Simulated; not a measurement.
# Cr6Rh2, PBE: a self-consistent calculation at fixed positions

Program: an electronic-structure code (development build), plane waves with its own PAW datasets. The cell is a known structure type with other elements put in, then strained and with its atoms displaced. It was generated, and needn't be a real material.

## Input

Lengths are in Å, energies in eV and positions fractional. Keys for the starting density, mixing and convergence are left out.

```yaml
crystal:
  lattice:
    - [4.709076, 0.04596, 0.035643]
    - [0.04596, 4.808872, 0.005517]
    - [0.035643, 0.005517, 4.709599]
  atoms:
    - { symbol: Cr, position: [0.255577, 0.012954, 0.489547] }
    - { symbol: Cr, position: [0.484643, 0.758728, 0.997323] }
    - { symbol: Cr, position: [0.760029, 0.995352, 0.509712] }
    - { symbol: Cr, position: [0.495347, 0.245319, 0.011308] }
    - { symbol: Cr, position: [0.015995, 0.500168, 0.753805] }
    - { symbol: Cr, position: [0.998788, 0.498405, 0.242074] }
    - { symbol: Rh, position: [0.997972, 0.002564, 5.7e-05] }
    - { symbol: Rh, position: [0.492311, 0.492743, 0.494293] }
kpoints:
  mp_grid: { grid: [4, 4, 4], shift: [0.5, 0.5, 0.5] }
magnetization:
  spin_polarized: false
scf:
  occupations: { method: fermi_dirac }
  lower_state_search: "off"
hamiltonian:
  pseudopotentials: { kind: paw }
  xc: pbe
basis:
  ecutwfc: 420
```

## Result

- Free energy: -33071.5523 eV per cell, -4133.9440 eV per atom (its zero depends on the PAW datasets)
- Energy extrapolated to zero smearing: -33071.3542 eV per cell
- Valence electrons: 118
- k-points at the start of the run: 32
- Spin: not polarised

Electrons near each atom are the smooth valence density's integral over a sphere (radii in Å: Cr 1.40, Rh 1.40). The spheres may overlap, only waves up to 11 Å⁻¹ are summed, and the values aren't ionic charges.

| Atom | Electrons |
|---|---|
| Cr 1 | 13.66 |
| Cr 2 | 13.60 |
| Cr 3 | 13.60 |
| Cr 4 | 13.64 |
| Cr 5 | 13.63 |
| Cr 6 | 13.64 |
| Rh 7 | 16.54 |
| Rh 8 | 16.50 |

Long-wave Fourier components of the smooth valence density, as its integral over the cell times exp(-iG·r), in electrons:

| h k l | d, Å | Re | Im |
|---|---|---|---|
| 0 1 0 | 4.808 | 0.97 | -1.60 |
| 0 0 1 | 4.709 | 0.90 | -1.19 |
| 1 0 0 | 4.708 | 0.34 | -3.08 |
| 1 1 0 | 3.397 | 2.18 | 1.97 |
| 0 1 1 | 3.368 | 2.24 | 1.23 |
| 0 1 -1 | 3.361 | 4.41 | 0.54 |
| 1 0 1 | 3.355 | 3.46 | 0.42 |
| 1 -1 0 | 3.332 | 3.03 | 1.24 |
| 1 0 -1 | 3.305 | 3.81 | -1.54 |
| 1 1 1 | 2.771 | -1.42 | -1.23 |
| 1 1 -1 | 2.739 | 1.29 | -0.84 |
| 1 -1 1 | 2.732 | -5.94 | -0.10 |
| 1 -1 -1 | 2.708 | -0.49 | 0.54 |
| 0 2 0 | 2.404 | 32.8 | 0.23 |

This state isn't known to be the ground state.
